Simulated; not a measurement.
# Mo2Fe6, PBE with spin-orbit coupling: a self-consistent calculation at fixed positions

Program: an electronic-structure code (development build), plane waves with its own PAW datasets. The cell is a known structure type with other elements put in, at an estimated volume. It was generated, and needn't be a real material.

## Input

Lengths are in Å, energies in eV and positions fractional. Keys for the starting density, mixing and convergence are left out.

```yaml
crystal:
  lattice:
    - [2.657965, 4.603726, 0.0]
    - [-2.657965, 4.603726, 0.0]
    - [0.0, 0.0, 4.238324]
  atoms:
    - { symbol: Mo, position: [0.3333, 0.3334, 0.25], spin: 2, spin_axis: [0.17874, 0.73836, -0.65029] }
    - { symbol: Mo, position: [0.6666, 0.6667, 0.75], spin: 2, spin_axis: [0.17874, 0.73836, -0.65029] }
    - { symbol: Fe, position: [0.833, 0.833, 0.25], spin: 4, spin_axis: [0.17874, 0.73836, -0.65029] }
    - { symbol: Fe, position: [0.167, 0.666, 0.75], spin: 4, spin_axis: [0.17874, 0.73836, -0.65029] }
    - { symbol: Fe, position: [0.334, 0.833, 0.25], spin: 4, spin_axis: [0.17874, 0.73836, -0.65029] }
    - { symbol: Fe, position: [0.167, 0.167, 0.75], spin: 4, spin_axis: [0.17874, 0.73836, -0.65029] }
    - { symbol: Fe, position: [0.833, 0.334, 0.25], spin: 4, spin_axis: [0.17874, 0.73836, -0.65029] }
    - { symbol: Fe, position: [0.666, 0.167, 0.75], spin: 4, spin_axis: [0.17874, 0.73836, -0.65029] }
kpoints:
  mp_grid: { grid: [4, 4, 4], shift: [0.0, 0.0, 0.5] }
magnetization:
  noncollinear: true
  spin_orbit: true
scf:
  occupations: { method: fermi_dirac }
hamiltonian:
  pseudopotentials: { kind: paw_fr }
  xc: pbe
basis:
  ecutwfc: 420
```

## Result

- Free energy: -36797.5691 eV per cell, -4599.6961 eV per atom (its zero depends on the PAW datasets)
- Energy extrapolated to zero smearing: -36797.4019 eV per cell
- Valence electrons: 124
- k-points at the start of the run: 64
- Spin: spinor wavefunctions
- Total spin moment of the cell: about (0.0, 0.0, 0.0) μB

Electrons near each atom are the smooth valence density's integral over a sphere (radii in Å: Mo 1.40, Fe 1.40). The spheres may overlap, only waves up to 11 Å⁻¹ are summed, and the values aren't ionic charges. The spin moments are the program's own, under a smooth weight round each atom that overlaps its neighbours', so an atom can show some of a neighbour's spin and they needn't add up to the total.

| Atom | Electrons | Spin moment (x, y, z), μB |
|---|---|---|
| Mo 1 | 12.80 | 0.00, 0.00, 0.00 |
| Mo 2 | 12.80 | 0.00, 0.00, 0.00 |
| Fe 3 | 15.91 | -0.29, 1.57, -0.01 |
| Fe 4 | 15.91 | -1.20, -1.04, 0.03 |
| Fe 5 | 15.91 | 1.49, -0.54, 0.01 |
| Fe 6 | 15.91 | -0.29, 1.57, -0.01 |
| Fe 7 | 15.91 | -1.20, -1.04, 0.03 |
| Fe 8 | 15.91 | 1.49, -0.54, 0.01 |

Long-wave Fourier components of the smooth valence density, as its integral over the cell times exp(-iG·r), in electrons:

| h k l | d, Å | Re | Im |
|---|---|---|---|
| 0 1 0 | 4.604 | 2.83 | 0.00 |
| 1 0 0 | 4.604 | 2.83 | 0.00 |
| 1 1 0 | 4.604 | 2.83 | 0.00 |
| 0 1 1 | 3.118 | 6.49 | 0.00 |
| 0 1 -1 | 3.118 | -6.49 | 0.00 |
| 1 0 1 | 3.118 | 6.49 | 0.00 |
| 1 0 -1 | 3.118 | -6.49 | 0.00 |
| 1 1 1 | 3.118 | -6.49 | 0.00 |
| 1 1 -1 | 3.118 | 6.49 | 0.00 |
| 1 -1 0 | 2.658 | -7.80 | 0.01 |
| 1 2 0 | 2.658 | -7.80 | 0.00 |
| 2 1 0 | 2.658 | -7.80 | 0.00 |
| 0 2 0 | 2.302 | -33.9 | 0.00 |
| 2 0 0 | 2.302 | -33.9 | 0.00 |

This state isn't known to be the ground state.
